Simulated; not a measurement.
# LaFeGa3, a composed functional: a self-consistent calculation at fixed positions

Program: an electronic-structure code (development build), plane waves with its own PAW datasets. The cell is a known structure type with other elements put in, at an estimated volume. It was generated, and needn't be a real material.

## Input

Lengths are in Å, energies in eV and positions fractional. Keys for the starting density, mixing and convergence are left out.

```yaml
crystal:
  lattice:
    - [0.0, 4.260255, 0.0]
    - [4.260255, 0.0, 0.0]
    - [2.130127, 2.130127, -5.195508]
  atoms:
    - { symbol: La, position: [0.1336, 0.1336, 0.7328] }
    - { symbol: Fe, position: [0.5204, 0.5204, 0.9592], spin: 4.0 }
    - { symbol: Ga, position: [0.8827, 0.3827, 0.2346] }
    - { symbol: Ga, position: [0.3827, 0.8827, 0.2346] }
    - { symbol: Ga, position: [0.7515, 0.7515, 0.497] }
kpoints:
  mp_grid: { grid: [3, 3, 2], shift: [0, 0, 0] }
magnetization:
  spin_polarized: true
scf:
  occupations: { method: fermi_dirac }
hamiltonian:
  pseudopotentials: { kind: paw }
  xc: { preset: r2scan0, exx: 0.115 }
basis:
  ecutwfc: 500
```

## Result

The hybrid ran on the mesh above. Its free energy and density were then corrected to a 5×5×4 mesh, by adding the change that an r2SCAN run showed between the two meshes.

- Free energy: -22120.5599 eV per cell, -4424.1120 eV per atom (its zero depends on the PAW datasets)
- Valence electrons: 66
- Spin: collinear
- Total spin moment of the cell: about 3.0 μB

Electrons near each atom are the smooth valence density's integral over a sphere (radii in Å: La 1.40, Fe 1.40, Ga 1.40). The spheres may overlap, only waves up to 11 Å⁻¹ are summed, and the values aren't ionic charges. The spin moments are the program's own, from other spheres that don't overlap.

| Atom | Electrons | Spin moment, μB |
|---|---|---|
| La 1 | 8.15 | -0.04 |
| Fe 2 | 15.61 | 2.72 |
| Ga 3 | 12.21 | -0.01 |
| Ga 4 | 12.22 | -0.01 |
| Ga 5 | 12.42 | -0.01 |

Long-wave Fourier components of the smooth valence density, as its integral over the cell times exp(-iG·r), in electrons:

| h k l | d, Å | Re | Im |
|---|---|---|---|
| 0 0 1 | 5.196 | 3.73 | -11.6 |
| 1 0 1 | 3.942 | -8.95 | -7.72 |
| 0 1 1 | 3.942 | -8.93 | -7.74 |
| 0 1 0 | 3.942 | -8.95 | 7.69 |
| 1 0 0 | 3.942 | -8.94 | 7.72 |
| 1 1 1 | 3.013 | 6.19 | 0.00 |
| 1 -1 0 | 3.013 | 6.20 | 0.01 |
| 0 1 2 | 2.688 | -12.6 | 6.40 |
| 0 1 -1 | 2.688 | -12.7 | -6.39 |
| 1 0 2 | 2.688 | -12.7 | 6.40 |
| 1 0 -1 | 2.688 | -12.7 | -6.40 |
| 1 1 2 | 2.606 | -0.24 | 22.1 |
| 1 1 0 | 2.606 | -0.26 | -22.1 |
| 1 -1 1 | 2.606 | -0.26 | 22.1 |

This state isn't known to be the ground state.
